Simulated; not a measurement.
# Ga2H2La, a composed functional: a self-consistent calculation at fixed positions

Program: an electronic-structure code (development build), plane waves with its own PAW datasets. The cell is a known structure type with other elements put in, at an estimated volume, with no exact symmetry. It was generated, and needn't be a real material.

## Input

Lengths are in Å, energies in eV and positions fractional. Keys for the starting density, mixing and convergence are left out.

```yaml
crystal:
  lattice:
    - [2.16387059, 3.83661319, 0.03859574]
    - [-2.19015951, 3.85179078, -0.05966653]
    - [0.10510215, -0.01301163, 4.75702477]
  atoms:
    - { symbol: Ga, position: [0.3083, 0.346682, 0.453579] }
    - { symbol: Ga, position: [0.66444, 0.662379, 0.527584] }
    - { symbol: H, position: [0.363098, 0.327516, 0.089052] }
    - { symbol: H, position: [0.674281, 0.67281, 0.905935] }
    - { symbol: La, position: [0.019099, 0.999528, 0.002576] }
kpoints:
  mp_grid: { grid: [5, 5, 4], shift: [0.0, 0.0, 0.5] }
magnetization:
  spin_polarized: false
scf:
  occupations: { method: fermi_dirac }
  lower_state_search: "off"
hamiltonian:
  pseudopotentials: { kind: paw }
  xc:
    exchange: { pbe: { weight: 1.0, kappa: 1.003, mu: 0.1315 } }
    correlation: pbesol
basis:
  ecutwfc: 420
```

## Result

- Free energy: -13701.0944 eV per cell, -2740.2189 eV per atom (its zero depends on the PAW datasets)
- Energy extrapolated to zero smearing: -13701.0751 eV per cell
- Valence electrons: 39
- k-points at the start of the run: 50
- Spin: not polarised

Electrons near each atom are the smooth valence density's integral over a sphere (radii in Å: Ga 1.40, H 0.66, La 1.40). The spheres may overlap, only waves up to 11 Å⁻¹ are summed, and the values aren't ionic charges.

| Atom | Electrons |
|---|---|
| Ga 1 | 12.21 |
| Ga 2 | 12.17 |
| H 3 | 0.65 |
| H 4 | 0.64 |
| La 5 | 8.16 |

Long-wave Fourier components of the smooth valence density, as its integral over the cell times exp(-iG·r), in electrons:

| h k l | d, Å | Re | Im |
|---|---|---|---|
| 0 0 1 | 4.753 | -13.0 | -1.37 |
| 1 1 0 | 3.844 | -5.65 | -1.18 |
| 0 1 0 | 3.797 | -6.32 | 0.34 |
| 1 0 0 | 3.776 | -4.25 | -1.32 |
| 0 1 -1 | 3.029 | 17.3 | -1.08 |
| 1 0 1 | 3.010 | 6.64 | 0.15 |
| 1 1 -1 | 2.997 | 8.29 | -0.26 |
| 1 1 1 | 2.981 | 16.5 | 0.94 |
| 0 1 1 | 2.909 | 8.67 | 0.12 |
| 1 0 -1 | 2.906 | 14.9 | -0.07 |
| 0 0 2 | 2.377 | 16.9 | 1.60 |
| 1 2 0 | 2.215 | 17.9 | 0.08 |
| 2 1 0 | 2.202 | 17.5 | 1.41 |
| 1 -1 0 | 2.175 | 17.3 | 1.31 |

This state isn't known to be the ground state.
